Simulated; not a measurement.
# Ni8As8S8, r2SCAN: a self-consistent calculation at fixed positions

Program: an electronic-structure code (development build), plane waves with its own PAW datasets. The cell is strained, with displaced atoms. It was generated, and needn't be a real material.

## Input

Lengths are in Å, energies in eV and positions fractional. Keys for the starting density, mixing and convergence are left out.

```yaml
crystal:
  lattice:
    - [5.717053, 0.004864, -5.758699]
    - [0.024357, 5.759721, 0.019493]
    - [5.708197, 0.04385, 5.749844]
  atoms:
    - { symbol: Ni, position: [4.7e-05, 0.994919, 0.993418] }
    - { symbol: Ni, position: [0.497363, 0.988497, 0.499004] }
    - { symbol: Ni, position: [0.003418, 0.009437, 0.497156] }
    - { symbol: Ni, position: [0.506041, 0.020217, 0.006883] }
    - { symbol: Ni, position: [0.247402, 0.498803, 0.250089] }
    - { symbol: Ni, position: [0.742681, 0.507299, 0.747733] }
    - { symbol: Ni, position: [0.253835, 0.487686, 0.75348] }
    - { symbol: Ni, position: [0.750064, 0.498281, 0.260245] }
    - { symbol: As, position: [0.996669, 0.625044, 0.618818] }
    - { symbol: As, position: [0.499594, 0.622262, 0.114085] }
    - { symbol: As, position: [0.380218, 0.384279, 0.500589] }
    - { symbol: As, position: [0.881213, 0.38691, 0.998706] }
    - { symbol: As, position: [0.369814, 0.886081, 0.750509] }
    - { symbol: As, position: [0.872501, 0.882164, 0.247731] }
    - { symbol: As, position: [0.246746, 0.116173, 0.131946] }
    - { symbol: As, position: [0.749142, 0.121627, 0.628865] }
    - { symbol: S, position: [0.006345, 0.380472, 0.382321] }
    - { symbol: S, position: [0.497061, 0.378272, 0.880987] }
    - { symbol: S, position: [0.11186, 0.616096, 0.997873] }
    - { symbol: S, position: [0.618002, 0.616093, 0.504622] }
    - { symbol: S, position: [0.140427, 0.114232, 0.747869] }
    - { symbol: S, position: [0.633023, 0.11346, 0.250579] }
    - { symbol: S, position: [0.251235, 0.888199, 0.360508] }
    - { symbol: S, position: [0.747561, 0.880609, 0.866348] }
kpoints:
  mp_grid: { grid: [3, 3, 3], shift: [0.0, 0.0, 0.0] }
magnetization:
  spin_polarized: false
scf:
  occupations: { method: fermi_dirac }
  lower_state_search: "off"
hamiltonian:
  pseudopotentials: { kind: paw }
  xc: r2scan
basis:
  ecutwfc: 500
```

## Result

- Free energy: -92934.3543 eV per cell, -3872.2648 eV per atom (its zero depends on the PAW datasets)
- Energy extrapolated to zero smearing: -92934.1479 eV per cell
- Valence electrons: 312
- k-points at the start of the run: 14
- Spin: not polarised

Electrons near each atom are the smooth valence density's integral over a sphere (radii in Å: Ni 1.38, As 1.40, S 1.32). The spheres may overlap, only waves up to 11 Å⁻¹ are summed, and the values aren't ionic charges.

| Atom | Electrons |
|---|---|
| Ni 1 | 17.88 |
| Ni 2 | 17.89 |
| Ni 3 | 17.90 |
| Ni 4 | 17.94 |
| Ni 5 | 17.88 |
| Ni 6 | 17.94 |
| Ni 7 | 17.89 |
| Ni 8 | 17.81 |
| As 9 | 14.04 |
| As 10 | 14.04 |
| As 11 | 14.09 |
| As 12 | 14.09 |
| As 13 | 14.12 |
| As 14 | 14.08 |
| As 15 | 14.17 |
| As 16 | 14.06 |
| S 17 | 5.41 |
| S 18 | 5.44 |
| S 19 | 5.43 |
| S 20 | 5.44 |
| S 21 | 5.44 |
| S 22 | 5.41 |
| S 23 | 5.44 |
| S 24 | 5.40 |

Long-wave Fourier components of the smooth valence density, as the integral over the cell of the density times exp(-iG·r), in electrons:

| h k l | d, Å | Re | Im |
|---|---|---|---|
| 1 0 0 | 8.114 | -0.65 | -0.30 |
| 0 0 1 | 8.101 | -0.66 | 0.00 |
| 0 1 0 | 5.760 | 0.53 | -1.55 |
| 1 0 -1 | 5.754 | 0.66 | 0.80 |
| 1 0 1 | 5.713 | -0.41 | -1.82 |
| 0 1 1 | 4.718 | 0.74 | -1.86 |
| 1 1 0 | 4.699 | -1.59 | 0.02 |
| 1 -1 0 | 4.694 | 3.19 | -1.84 |
| 0 1 -1 | 4.670 | 0.49 | 0.17 |
| 1 -1 -1 | 4.085 | -1.21 | 25.2 |
| 1 1 1 | 4.073 | -0.57 | -25.5 |
| 2 0 0 | 4.057 | 0.40 | 29.3 |
| 1 1 -1 | 4.057 | -0.41 | -25.1 |
| 0 0 2 | 4.051 | 0.47 | -29.4 |

This state isn't known to be the ground state. Spin polarisation was switched off, and a magnetic state may lie much lower.
